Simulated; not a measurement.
# Cr2O2Br2, r2SCAN +U: a self-consistent calculation at fixed positions

Program: an electronic-structure code (development build), plane waves with its own PAW datasets. The cell is strained, with displaced atoms. It was generated, and needn't be a real material.

## Input

Lengths are in Å, energies in eV and positions fractional. Keys for the starting density, mixing and convergence are left out.

```yaml
crystal:
  lattice:
    - [3.881774, -0.000916, -0.029508]
    - [-0.000766, 3.216286, -0.021566]
    - [-0.06386, -0.055783, 8.557333]
  atoms:
    - { symbol: Cr, position: [0.25885, 0.259218, 0.099862] }
    - { symbol: Cr, position: [0.753478, 0.755744, 0.89921] }
    - { symbol: O, position: [0.256812, 0.751706, 0.962761] }
    - { symbol: O, position: [0.769938, 0.267783, 0.030929] }
    - { symbol: Br, position: [0.239321, 0.757258, 0.324064] }
    - { symbol: Br, position: [0.763031, 0.259026, 0.682391] }
kpoints:
  mp_grid: { grid: [5, 6, 2], shift: [0.0, 0.0, 0.5] }
magnetization:
  spin_polarized: true
scf:
  occupations: { method: cold, width: 0.1156 }
hamiltonian:
  pseudopotentials: { kind: paw }
  xc: r2scan
  hubbard:
    projectors: all-electron-ortho-atomic
    sites: [{ species: Cr, l: d, u_eff: 4.85 }]
basis:
  ecutwfc: 500
```

## Result

- Free energy: -13488.3615 eV per cell, -2248.0603 eV per atom (its zero depends on the PAW datasets)
- Energy extrapolated to zero smearing: -13488.3615 eV per cell
- Valence electrons: 54
- k-points at the start of the run: 30
- Spin: collinear
- Total spin moment of the cell: about 6.0 μB

Electrons near each atom are the smooth valence density's integral over a sphere (radii in Å: Cr 1.40, O 0.95, Br 1.40). The spheres may overlap, only waves up to 11 Å⁻¹ are summed, and the values aren't ionic charges. The spin moments are the program's own, from other spheres that don't overlap.

| Atom | Electrons | Spin moment, μB |
|---|---|---|
| Cr 1 | 13.61 | 2.57 |
| Cr 2 | 13.75 | 2.52 |
| O 3 | 5.83 | -0.07 |
| O 4 | 5.84 | -0.06 |
| Br 5 | 6.18 | -0.07 |
| Br 6 | 6.22 | -0.06 |

Long-wave Fourier components of the smooth valence density, as its integral over the cell times exp(-iG·r), in electrons:

| h k l | d, Å | Re | Im |
|---|---|---|---|
| 0 0 1 | 8.556 | 27.0 | 0.40 |
| 0 0 2 | 4.278 | 10.4 | 0.67 |
| 1 0 0 | 3.881 | 0.68 | -0.02 |
| 1 0 -1 | 3.555 | 16.5 | -0.22 |
| 1 0 1 | 3.515 | -16.5 | 0.46 |
| 0 1 0 | 3.216 | -0.73 | 0.04 |
| 0 1 -1 | 3.024 | 6.90 | -0.49 |
| 0 1 1 | 2.997 | -8.13 | 0.22 |
| 1 0 -2 | 2.896 | 9.49 | -0.48 |
| 1 0 2 | 2.853 | -9.53 | 0.20 |
| 0 0 3 | 2.852 | 6.46 | 0.06 |
| 0 1 -2 | 2.587 | 22.0 | -1.18 |
| 0 1 2 | 2.554 | -22.5 | 1.01 |
| 1 -1 0 | 2.477 | 4.65 | 0.16 |

This state isn't known to be the ground state.
